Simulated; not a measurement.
# Cs4Mo2Na2F12, PBE: a self-consistent calculation at fixed positions

Program: an electronic-structure code (development build), plane waves with its own PAW datasets. The cell is a slab in vacuum. It was generated, and needn't be a real material.

## Input

Lengths are in Å, energies in eV and positions fractional. Keys for the starting density, mixing and convergence are left out.

```yaml
crystal:
  lattice:
    - [6.089006, 0.0, 0.0]
    - [2.952958, -5.42607, 0.0]
    - [0.0, 0.0, 22.17663]
  atoms:
    - { symbol: Cs, position: [0.556418, 0.544578, 0.192871] }
    - { symbol: Cs, position: [0.86898, 0.867996, 0.428456] }
    - { symbol: Cs, position: [0.880599, 0.871573, 0.095717] }
    - { symbol: Cs, position: [0.1495, 0.220976, 0.321378] }
    - { symbol: Mo, position: [0.209743, 0.172745, 0.13898] }
    - { symbol: Mo, position: [0.520809, 0.564731, 0.381488] }
    - { symbol: Na, position: [0.535504, 0.510209, 0.041419] }
    - { symbol: Na, position: [0.83711, 0.884466, 0.252707] }
    - { symbol: F, position: [0.534391, 0.024241, 0.203783] }
    - { symbol: F, position: [0.843462, 0.390144, 0.434321] }
    - { symbol: F, position: [0.041753, 0.502416, 0.199201] }
    - { symbol: F, position: [0.348665, 0.862265, 0.423514] }
    - { symbol: F, position: [0.92079, 0.326342, 0.085398] }
    - { symbol: F, position: [0.203809, 0.699644, 0.322782] }
    - { symbol: F, position: [0.351007, 0.884325, 0.088172] }
    - { symbol: F, position: [0.730538, 0.193958, 0.323449] }
    - { symbol: F, position: [0.370653, 0.36342, 0.085666] }
    - { symbol: F, position: [0.689609, 0.691946, 0.319579] }
    - { symbol: F, position: [0.061554, 0.040629, 0.18778] }
    - { symbol: F, position: [0.380006, 0.373596, 0.43958] }
kpoints:
  mp_grid: { grid: [4, 4, 1], shift: [0.5, 0.0, 0.0] }
magnetization:
  spin_polarized: false
scf:
  occupations: { method: fermi_dirac, width: 0.0435 }
  lower_state_search: "off"
hamiltonian:
  pseudopotentials: { kind: paw }
  xc: pbe
basis:
  ecutwfc: 420
```

## Result

- Free energy: -45280.4317 eV per cell, -2264.0216 eV per atom (its zero depends on the PAW datasets)
- Energy extrapolated to zero smearing: -45280.2702 eV per cell
- Valence electrons: 166
- k-points at the start of the run: 8
- Spin: not polarised

Electrons near each atom are the smooth valence density's integral over a sphere (radii in Å: Cs 1.40, Mo 1.40, Na 1.40, F 0.96). The spheres may overlap, only waves up to 11 Å⁻¹ are summed, and the values aren't ionic charges.

| Atom | Electrons |
|---|---|
| Cs 1 | 6.73 |
| Cs 2 | 6.71 |
| Cs 3 | 6.73 |
| Cs 4 | 6.73 |
| Mo 5 | 13.17 |
| Mo 6 | 12.64 |
| Na 7 | 8.57 |
| Na 8 | 8.56 |
| F 9 | 6.71 |
| F 10 | 6.66 |
| F 11 | 6.69 |
| F 12 | 6.73 |
| F 13 | 6.75 |
| F 14 | 6.68 |
| F 15 | 6.76 |
| F 16 | 6.68 |
| F 17 | 6.73 |
| F 18 | 6.70 |
| F 19 | 6.80 |
| F 20 | 6.63 |

Long-wave Fourier components of the smooth valence density, as its integral over the cell times exp(-iG·r), in electrons:

| h k l | d, Å | Re | Im |
|---|---|---|---|
| 0 0 1 | 22.177 | 2.19 | -114 |
| 0 0 2 | 11.088 | -11.4 | -3.40 |
| 0 0 3 | 7.392 | -3.77 | -47.0 |
| 0 0 4 | 5.544 | -30.2 | 3.00 |
| 0 1 0 | 5.426 | -7.12 | -2.10 |
| 1 0 0 | 5.348 | -8.21 | -2.91 |
| 1 1 0 | 5.272 | 9.14 | -13.7 |
| 0 1 1 | 5.271 | 6.78 | -13.2 |
| 0 1 -1 | 5.271 | 6.36 | -9.98 |
| 1 0 1 | 5.199 | 3.37 | -9.71 |
| 1 0 -1 | 5.199 | 4.69 | -10.1 |
| 1 1 1 | 5.129 | -15.3 | -5.09 |
| 1 1 -1 | 5.129 | -0.08 | -3.19 |
| 0 1 2 | 4.874 | -32.7 | -18.8 |

This state isn't known to be the ground state.
